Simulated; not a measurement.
# Cu2S2C, ωPBEh: a self-consistent calculation at fixed positions

Program: an electronic-structure code (development build), plane waves with its own PAW datasets. The cell is a known structure type with other elements put in, at an estimated volume. It was generated, and needn't be a real material.

## Input

Lengths are in Å, energies in eV and positions fractional. Keys for the starting density, mixing and convergence are left out.

```yaml
crystal:
  lattice:
    - [3.16948659, 0.0, 0.0]
    - [-1.5847428, 2.74485871, 0.0]
    - [0.0, 0.0, 8.28681594]
  atoms:
    - { symbol: Cu, position: [0.3333, 0.6667, 0.141], spin: 1.0 }
    - { symbol: Cu, position: [0.6667, 0.3333, 0.859], spin: -1.0 }
    - { symbol: S, position: [0.3333, 0.6667, 0.667] }
    - { symbol: S, position: [0.6667, 0.3333, 0.333] }
    - { symbol: C, position: [0.0, 0.0, 0.0] }
kpoints:
  mp_grid: { grid: [4, 4, 1], shift: [0, 0, 0] }
magnetization:
  spin_polarized: true
scf:
  occupations: { method: fermi_dirac }
hamiltonian:
  pseudopotentials: { kind: paw }
  xc: wpbeh
basis:
  ecutwfc: 420
```

## Result

The hybrid ran on the mesh above. Its free energy and density were then corrected to a 7×7×2 mesh, by adding the change that a PBE run showed between the two meshes.

- Free energy: -15300.7191 eV per cell, -3060.1438 eV per atom (its zero depends on the PAW datasets)
- Valence electrons: 54
- k-points at the start of the run: 7
- Spin: collinear
- Total spin moment of the cell: about 1.4 μB

Electrons near each atom are the smooth valence density's integral over a sphere (radii in Å: Cu 1.40, S 1.32, C 1.06). The spheres may overlap, only waves up to 11 Å⁻¹ are summed, and the values aren't ionic charges. The spin moments are the program's own, from other spheres that don't overlap.

| Atom | Electrons | Spin moment, μB |
|---|---|---|
| Cu 1 | 18.90 | 0.20 |
| Cu 2 | 18.90 | 0.20 |
| S 3 | 5.08 | 0.19 |
| S 4 | 5.08 | 0.19 |
| C 5 | 3.49 | 0.32 |

Long-wave Fourier components of the smooth valence density, as its integral over the cell times exp(-iG·r), in electrons:

| h k l | d, Å | Re | Im |
|---|---|---|---|
| 0 0 1 | 8.287 | 21.4 | 0.00 |
| 0 0 2 | 4.143 | -7.39 | 0.00 |
| 0 0 3 | 2.762 | -18.4 | 0.00 |
| 1 0 0 | 2.745 | -14.1 | 0.00 |
| 0 1 0 | 2.745 | -14.1 | 0.00 |
| 1 -1 0 | 2.745 | -14.1 | 0.00 |
| 1 0 1 | 2.606 | -21.1 | 0.00 |
| 1 0 -1 | 2.606 | 9.52 | 0.00 |
| 0 1 1 | 2.606 | 9.52 | 0.00 |
| 0 1 -1 | 2.606 | -21.1 | 0.00 |
| 1 -1 1 | 2.606 | 9.51 | 0.00 |
| 1 -1 -1 | 2.606 | -21.1 | 0.00 |
| 1 0 2 | 2.288 | -18.6 | 0.00 |
| 1 0 -2 | 2.288 | 27.9 | 0.00 |

This state isn't known to be the ground state.
